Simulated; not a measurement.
# Ir2FB2V, PBE +U: a self-consistent calculation at fixed positions

Program: an electronic-structure code (development build), plane waves with its own PAW datasets. The cell is a known structure type with other elements put in, at an estimated volume. It was generated, and needn't be a real material.

## Input

Lengths are in Å, energies in eV and positions fractional. Keys for the starting density, mixing and convergence are left out.

```yaml
crystal:
  lattice:
    - [0.0, 3.57551202, 0.0]
    - [3.57551202, 0.0, 0.0]
    - [1.78775551, 1.78775551, -4.81054506]
  atoms:
    - { symbol: Ir, position: [0.75, 0.25, 0.5], spin: 1.0 }
    - { symbol: Ir, position: [0.25, 0.75, 0.5], spin: 1.0 }
    - { symbol: F, position: [0.0, 0.0, 0.0] }
    - { symbol: B, position: [0.145, 0.145, 0.71] }
    - { symbol: B, position: [0.855, 0.855, 0.29] }
    - { symbol: V, position: [0.5, 0.5, 0.0], spin: -2.0 }
kpoints:
  mp_grid: { grid: [5, 5, 4], shift: [0.0, 0.0, 0.0] }
magnetization:
  spin_polarized: true
scf:
  occupations: { method: tetrahedron }
hamiltonian:
  pseudopotentials: { kind: paw }
  xc: pbe
  hubbard:
    projectors: all-electron-atomic
    sites: [{ species: Ir, l: d, u_eff: 3.8 }, { species: V, l: d, u_eff: 5.9 }]
basis:
  ecutwfc: 420
```

## Result

- Free energy: -27893.2781 eV per cell, -4648.8797 eV per atom (its zero depends on the PAW datasets)
- Valence electrons: 60
- k-points at the start of the run: 33
- Spin: collinear
- Total spin moment of the cell: about -3.9 μB

Electrons near each atom are the smooth valence density's integral over a sphere (radii in Å: Ir 1.40, F 0.96, B 1.15, V 1.40). The spheres may overlap, only waves up to 11 Å⁻¹ are summed, and the values aren't ionic charges. The spin moments are the program's own, from other spheres that don't overlap.

| Atom | Electrons | Spin moment, μB |
|---|---|---|
| Ir 1 | 17.13 | -0.06 |
| Ir 2 | 17.13 | -0.06 |
| F 3 | 7.03 | -0.04 |
| B 4 | 4.44 | 0.01 |
| B 5 | 4.44 | 0.01 |
| V 6 | 12.01 | -3.02 |

Long-wave Fourier components of the smooth valence density, as its integral over the cell times exp(-iG·r), in electrons:

| h k l | d, Å | Re | Im |
|---|---|---|---|
| 0 0 1 | 4.811 | -11.7 | 0.00 |
| 0 1 0 | 3.352 | -1.67 | 0.00 |
| 0 1 1 | 3.352 | -1.67 | 0.00 |
| 1 0 0 | 3.352 | -1.67 | 0.00 |
| 1 0 1 | 3.352 | -1.67 | 0.00 |
| 1 1 1 | 2.528 | -2.46 | 0.00 |
| 1 -1 0 | 2.528 | -2.45 | 0.00 |
| 0 0 2 | 2.405 | 25.6 | 0.00 |
| 0 1 2 | 2.387 | -4.24 | 0.00 |
| 0 1 -1 | 2.387 | -4.24 | 0.00 |
| 1 0 2 | 2.387 | -4.24 | 0.00 |
| 1 0 -1 | 2.387 | -4.24 | 0.00 |
| 1 1 0 | 2.238 | 24.5 | 0.00 |
| 1 1 2 | 2.238 | 24.5 | 0.00 |

This state isn't known to be the ground state.
